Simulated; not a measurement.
# VRb2F6, r2SCAN: a self-consistent calculation at fixed positions

Program: an electronic-structure code (development build), plane waves with its own PAW datasets. The cell is a known structure type with other elements put in, at an estimated volume. It was generated, and needn't be a real material.

## Input

Lengths are in Å, energies in eV and positions fractional. Keys for the starting density, mixing and convergence are left out.

```yaml
crystal:
  lattice:
    - [0.0, 4.328712, 4.328712]
    - [4.328712, 0.0, 4.328712]
    - [4.328712, 4.328712, 0.0]
  atoms:
    - { symbol: V, position: [0.0, 0.0, 0.0] }
    - { symbol: Rb, position: [0.25, 0.25, 0.25] }
    - { symbol: Rb, position: [0.75, 0.75, 0.75] }
    - { symbol: F, position: [0.798, 0.202, 0.202] }
    - { symbol: F, position: [0.202, 0.798, 0.202] }
    - { symbol: F, position: [0.202, 0.798, 0.798] }
    - { symbol: F, position: [0.798, 0.202, 0.798] }
    - { symbol: F, position: [0.202, 0.202, 0.798] }
    - { symbol: F, position: [0.798, 0.798, 0.202] }
kpoints:
  mp_grid: { grid: [4, 4, 4], shift: [0.0, 0.0, 0.0] }
magnetization:
  spin_polarized: true
  magnetic_field: -340.68
scf:
  occupations: { method: fermi_dirac }
hamiltonian:
  pseudopotentials: { kind: paw }
  xc: r2scan
basis:
  ecutwfc: 500
```

## Result

- Free energy: -14342.3390 eV per cell, -1593.5932 eV per atom (its zero depends on the PAW datasets)
- Energy extrapolated to zero smearing: -14342.3289 eV per cell
- Valence electrons: 73
- k-points at the start of the run: 36 (the crystal's symmetry wasn't imposed)
- Spin: collinear
- Total spin moment of the cell: about -1.0 μB

Electrons near each atom are the smooth valence density's integral over a sphere (radii in Å: V 1.40, Rb 1.40, F 0.96). The spheres may overlap, only waves up to 11 Å⁻¹ are summed, and the values aren't ionic charges. The spin moments are the program's own, from other spheres that don't overlap.

| Atom | Electrons | Spin moment, μB |
|---|---|---|
| V 1 | 15.61 | -0.72 |
| Rb 2 | 7.44 | 0.00 |
| Rb 3 | 7.44 | 0.00 |
| F 4 | 6.81 | -0.02 |
| F 5 | 6.80 | 0.00 |
| F 6 | 6.81 | -0.02 |
| F 7 | 6.80 | 0.00 |
| F 8 | 6.80 | 0.00 |
| F 9 | 6.80 | 0.00 |

Long-wave Fourier components of the smooth valence density, as its integral over the cell times exp(-iG·r), in electrons:

| h k l | d, Å | Re | Im |
|---|---|---|---|
| 0 0 1 | 4.998 | 22.0 | 0.00 |
| 0 1 0 | 4.998 | 22.0 | 0.00 |
| 1 0 0 | 4.998 | 22.0 | 0.00 |
| 1 1 1 | 4.998 | 22.0 | 0.00 |
| 0 1 1 | 4.329 | 12.9 | 0.00 |
| 1 0 1 | 4.329 | 13.0 | 0.00 |
| 1 1 0 | 4.329 | 13.0 | 0.00 |
| 0 1 -1 | 3.061 | 9.54 | 0.00 |
| 1 0 -1 | 3.061 | 9.57 | 0.00 |
| 1 1 2 | 3.061 | 9.57 | 0.00 |
| 1 2 1 | 3.061 | 9.57 | 0.00 |
| 1 -1 0 | 3.061 | 9.57 | 0.00 |
| 2 1 1 | 3.061 | 9.68 | 0.00 |
| 1 1 -1 | 2.610 | 5.34 | 0.00 |

This state isn't known to be the ground state.
